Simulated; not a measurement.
# CuN2Be2, PBE0: a self-consistent calculation at fixed positions

Program: an electronic-structure code (development build), plane waves with its own PAW datasets. The cell is a known structure type with other elements put in, at an estimated volume. It was generated, and needn't be a real material.

## Input

Lengths are in Å, energies in eV and positions fractional. Keys for the starting density, mixing and convergence are left out.

```yaml
crystal:
  lattice:
    - [1.435606, 2.486538, 0.0]
    - [-1.435606, 2.486538, 0.0]
    - [0.0, 0.0, 4.94323]
  atoms:
    - { symbol: Cu, position: [0.0, 0.0, 0.0], spin: 1.0 }
    - { symbol: "N", position: [0.33333, 0.33334, 0.2759] }
    - { symbol: "N", position: [0.66667, 0.66666, 0.7241] }
    - { symbol: Be, position: [0.33333, 0.33334, 0.622] }
    - { symbol: Be, position: [0.66667, 0.66666, 0.378] }
kpoints:
  mp_grid: { grid: [7, 7, 4], shift: [0, 0, 0] }
magnetization:
  spin_polarized: true
scf:
  occupations: { method: fermi_dirac, width: 0.0179 }
hamiltonian:
  pseudopotentials: { kind: paw }
  xc: pbe0
basis:
  ecutwfc: 420
```

## Result

- Free energy: -7579.3167 eV per cell, -1515.8633 eV per atom (its zero depends on the PAW datasets)
- Energy extrapolated to zero smearing: -7579.3167 eV per cell
- Valence electrons: 33
- k-points at the start of the run: 28
- Spin: collinear
- Total spin moment of the cell: about 1.0 μB

Electrons near each atom are the smooth valence density's integral over a sphere (radii in Å: Cu 1.40, N 1.02, Be 1.31). The spheres may overlap, only waves up to 11 Å⁻¹ are summed, and the values aren't ionic charges. The spin moments are the program's own, from other spheres that don't overlap.

| Atom | Electrons | Spin moment, μB |
|---|---|---|
| Cu 1 | 18.83 | 0.70 |
| N 2 | 5.22 | 0.12 |
| N 3 | 5.22 | 0.12 |
| Be 4 | 4.08 | 0.01 |
| Be 5 | 4.08 | 0.01 |

Long-wave Fourier components of the smooth valence density, as its integral over the cell times exp(-iG·r), in electrons:

| h k l | d, Å | Re | Im |
|---|---|---|---|
| 0 0 1 | 4.943 | 13.7 | 0.00 |
| 0 1 0 | 2.486 | 9.90 | 0.00 |
| 1 0 0 | 2.486 | 9.87 | 0.00 |
| 1 1 0 | 2.486 | 9.87 | 0.00 |
| 0 0 2 | 2.472 | 7.63 | 0.00 |
| 0 1 1 | 2.221 | 8.82 | 0.00 |
| 0 1 -1 | 2.221 | 17.1 | 0.00 |
| 1 0 1 | 2.221 | 8.81 | 0.00 |
| 1 0 -1 | 2.221 | 16.9 | 0.00 |
| 1 1 1 | 2.221 | 16.9 | 0.00 |
| 1 1 -1 | 2.221 | 8.81 | 0.00 |
| 0 1 2 | 1.753 | 12.5 | 0.00 |
| 0 1 -2 | 1.753 | 10.8 | 0.00 |
| 1 0 2 | 1.753 | 12.6 | 0.00 |

This state isn't known to be the ground state.
